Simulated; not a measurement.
# LiIn5Os, a composed functional: a self-consistent calculation at fixed positions

Program: an electronic-structure code (development build), plane waves with its own PAW datasets. The cell is a known structure type with other elements put in, at an estimated volume. It was generated, and needn't be a real material.

## Input

Lengths are in Å, energies in eV and positions fractional. Keys for the starting density, mixing and convergence are left out.

```yaml
crystal:
  lattice:
    - [4.42022574, 0.0, 0.0]
    - [0.0, 4.42022574, 0.0]
    - [0.0, 0.0, 7.20674261]
  atoms:
    - { symbol: Li, position: [0.0, 0.0, 0.0] }
    - { symbol: In, position: [0.5, 0.5, 0.0] }
    - { symbol: In, position: [0.5, 0.0, 0.30469] }
    - { symbol: In, position: [0.0, 0.5, 0.30469] }
    - { symbol: In, position: [0.5, 0.0, 0.69531] }
    - { symbol: In, position: [0.0, 0.5, 0.69531] }
    - { symbol: Os, position: [0.0, 0.0, 0.5] }
kpoints:
  mp_grid: { grid: [4, 4, 3], shift: [0.0, 0.0, 0.0] }
magnetization:
  spin_polarized: false
scf:
  occupations: { method: cold, width: 0.1273 }
  lower_state_search: "off"
hamiltonian:
  pseudopotentials: { kind: paw }
  xc: { exchange: slater, correlation: lda }
basis:
  ecutwfc: 420
```

## Result

- Free energy: -38605.6349 eV per cell, -5515.0907 eV per atom (its zero depends on the PAW datasets)
- Energy extrapolated to zero smearing: -38605.6395 eV per cell
- Valence electrons: 84
- k-points at the start of the run: 12
- Spin: not polarised

Electrons near each atom are the smooth valence density's integral over a sphere (radii in Å: Li 1.40, In 1.40, Os 1.40). The spheres may overlap, only waves up to 11 Å⁻¹ are summed, and the values aren't ionic charges.

| Atom | Electrons |
|---|---|
| Li 1 | 2.58 |
| In 2 | 11.55 |
| In 3 | 11.71 |
| In 4 | 11.71 |
| In 5 | 11.71 |
| In 6 | 11.71 |
| Os 7 | 15.24 |

Long-wave Fourier components of the smooth valence density, as its integral over the cell times exp(-iG·r), in electrons:

| h k l | d, Å | Re | Im |
|---|---|---|---|
| 0 0 1 | 7.207 | -15.9 | 0.00 |
| 0 1 0 | 4.420 | 4.72 | 0.00 |
| 1 0 0 | 4.420 | 4.72 | 0.00 |
| 0 1 1 | 3.768 | -18.1 | 0.00 |
| 0 1 -1 | 3.768 | -18.1 | 0.00 |
| 1 0 1 | 3.768 | -18.1 | 0.00 |
| 1 0 -1 | 3.768 | -18.1 | 0.00 |
| 0 0 2 | 3.603 | -5.36 | 0.00 |
| 1 1 0 | 3.126 | -12.1 | 0.00 |
| 1 -1 0 | 3.126 | -12.1 | 0.00 |
| 1 1 1 | 2.868 | 10.1 | 0.00 |
| 1 1 -1 | 2.868 | 10.1 | 0.00 |
| 1 -1 1 | 2.868 | 10.1 | 0.00 |
| 1 -1 -1 | 2.868 | 10.1 | 0.00 |

This state isn't known to be the ground state.
